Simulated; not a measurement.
# Mn2Cl6Rb2, LC-ωPBE: a self-consistent calculation at fixed positions

Program: an electronic-structure code (development build), plane waves with its own PAW datasets. The cell is a known structure type with other elements put in, at an estimated volume. It was generated, and needn't be a real material.

## Input

Lengths are in Å, energies in eV and positions fractional. Keys for the starting density, mixing and convergence are left out.

```yaml
crystal:
  lattice:
    - [3.711715, 6.428877, 0.0]
    - [-3.711715, 6.428877, 0.0]
    - [0.0, 0.0, 6.235288]
  atoms:
    - { symbol: Mn, position: [0.0, 0.0, 0.0] }
    - { symbol: Mn, position: [0.0, 0.0, 0.5] }
    - { symbol: Cl, position: [0.165, 0.165, 0.25] }
    - { symbol: Cl, position: [0.835, 0.33, 0.75] }
    - { symbol: Cl, position: [0.67, 0.165, 0.25] }
    - { symbol: Cl, position: [0.835, 0.835, 0.75] }
    - { symbol: Cl, position: [0.165, 0.67, 0.25] }
    - { symbol: Cl, position: [0.33, 0.835, 0.75] }
    - { symbol: Rb, position: [0.3333, 0.3334, 0.75] }
    - { symbol: Rb, position: [0.6666, 0.6667, 0.25] }
kpoints:
  mp_grid: { grid: [2, 2, 2], shift: [0, 0, 0] }
magnetization:
  spin_polarized: false
scf:
  occupations: { method: fermi_dirac }
hamiltonian:
  pseudopotentials: { kind: paw }
  xc: lc_wpbe
total_charge: -2
basis:
  ecutwfc: 420
```

## Result

The hybrid ran on the mesh above. Its free energy and density were then corrected to a 3×3×3 mesh, by adding the change that a PBE run showed between the two meshes.

- Free energy: -20822.0275 eV per cell, -2082.2028 eV per atom (its zero depends on the PAW datasets)
- Valence electrons: 92
- k-points at the start of the run: 6
- Spin: not polarised

Electrons near each atom are the smooth valence density's integral over a sphere (radii in Å: Mn 1.40, Cl 1.28, Rb 1.40). The spheres may overlap, only waves up to 11 Å⁻¹ are summed, and the values aren't ionic charges.

| Atom | Electrons |
|---|---|
| Mn 1 | 14.14 |
| Mn 2 | 14.14 |
| Cl 3 | 6.28 |
| Cl 4 | 6.28 |
| Cl 5 | 6.28 |
| Cl 6 | 6.28 |
| Cl 7 | 6.28 |
| Cl 8 | 6.28 |
| Rb 9 | 7.43 |
| Rb 10 | 7.43 |

Long-wave Fourier components of the smooth valence density, as its integral over the cell times exp(-iG·r), in electrons:

| h k l | d, Å | Re | Im |
|---|---|---|---|
| 0 1 0 | 6.429 | 26.8 | 0.00 |
| 1 0 0 | 6.429 | 26.8 | 0.00 |
| 1 1 0 | 6.429 | 26.9 | 0.00 |
| 0 1 1 | 4.476 | 1.38 | 0.00 |
| 0 1 -1 | 4.476 | -1.38 | 0.00 |
| 1 0 1 | 4.476 | 1.38 | 0.00 |
| 1 0 -1 | 4.476 | -1.38 | 0.00 |
| 1 1 1 | 4.476 | -1.38 | 0.00 |
| 1 1 -1 | 4.476 | 1.38 | 0.00 |
| 1 -1 0 | 3.712 | 24.5 | 0.01 |
| 1 2 0 | 3.712 | 24.5 | 0.00 |
| 2 1 0 | 3.712 | 24.5 | 0.00 |
| 0 2 0 | 3.214 | 5.54 | 0.00 |
| 2 0 0 | 3.214 | 5.54 | 0.00 |

This state isn't known to be the ground state.
